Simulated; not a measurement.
# YbBiAu, a composed functional: a self-consistent calculation at fixed positions

Program: an electronic-structure code (development build), plane waves with its own PAW datasets. The cell matches entry 1510603 of the Crystallography Open Database, at 1.012 times its volume per atom.

## Input

Lengths are in Å, energies in eV and positions fractional. Keys for the starting density, mixing and convergence are left out.

```yaml
crystal:
  lattice:
    - [0.0, 3.43653373, 3.43653373]
    - [3.43653373, 0.0, 3.43653373]
    - [3.43653373, 3.43653373, 0.0]
  atoms:
    - { symbol: Yb, position: [0.25, 0.25, 0.25], spin: 1.0 }
    - { symbol: Bi, position: [0.5, 0.5, 0.5], spin: 0.0 }
    - { symbol: Au, position: [0.0, 0.0, 0.0], spin: 0.0 }
kpoints:
  mp_grid: { grid: [5, 5, 5], shift: [0, 0, 0] }
magnetization:
  spin_polarized: true
scf:
  occupations: { method: fermi_dirac }
hamiltonian:
  pseudopotentials: { kind: paw }
  xc:
    exchange: pbe
    correlation: pbe
    exx: { coeff: 0.477, omega: 0.27 }
basis:
  ecutwfc: 420
```

## Result

- Free energy: -39353.2044 eV per cell, -13117.7348 eV per atom (its zero depends on the PAW datasets)
- Energy extrapolated to zero smearing: -39353.1767 eV per cell
- Valence electrons: 58
- k-points at the start of the run: 10
- Spin: collinear
- Total spin moment of the cell: about 1.0 μB

Electrons near each atom are the smooth valence density's integral over a sphere (radii in Å: Yb 1.40, Bi 1.40, Au 1.40). The spheres may overlap, only waves up to 11 Å⁻¹ are summed, and the values aren't ionic charges. The spin moments are the program's own, from other spheres that don't overlap.

| Atom | Electrons | Spin moment, μB |
|---|---|---|
| Yb 1 | 21.88 | 1.02 |
| Bi 2 | 13.04 | 0.00 |
| Au 3 | 17.86 | 0.01 |

Long-wave Fourier components of the smooth valence density, as the integral over the cell of the density times exp(-iG·r), in electrons:

| h k l | d, Å | Re | Im |
|---|---|---|---|
| 0 1 0 | 3.968 | 4.12 | -18.6 |
| 1 0 0 | 3.968 | 4.12 | -18.6 |
| 0 0 1 | 3.968 | 4.12 | -18.6 |
| 1 1 1 | 3.968 | 4.12 | 18.6 |
| 1 1 0 | 3.437 | 4.72 | 0.00 |
| 0 1 1 | 3.437 | 4.72 | 0.00 |
| 1 0 1 | 3.437 | 4.72 | 0.00 |
| 1 -1 0 | 2.430 | 29.5 | 0.00 |
| 0 1 -1 | 2.430 | 29.5 | 0.00 |
| 1 0 -1 | 2.430 | 29.5 | 0.00 |
| 1 2 1 | 2.430 | 29.5 | 0.00 |
| 2 1 1 | 2.430 | 29.5 | 0.00 |
| 1 1 2 | 2.430 | 29.5 | 0.00 |
| 0 2 1 | 2.072 | 2.90 | 12.1 |

This state isn't known to be the ground state.
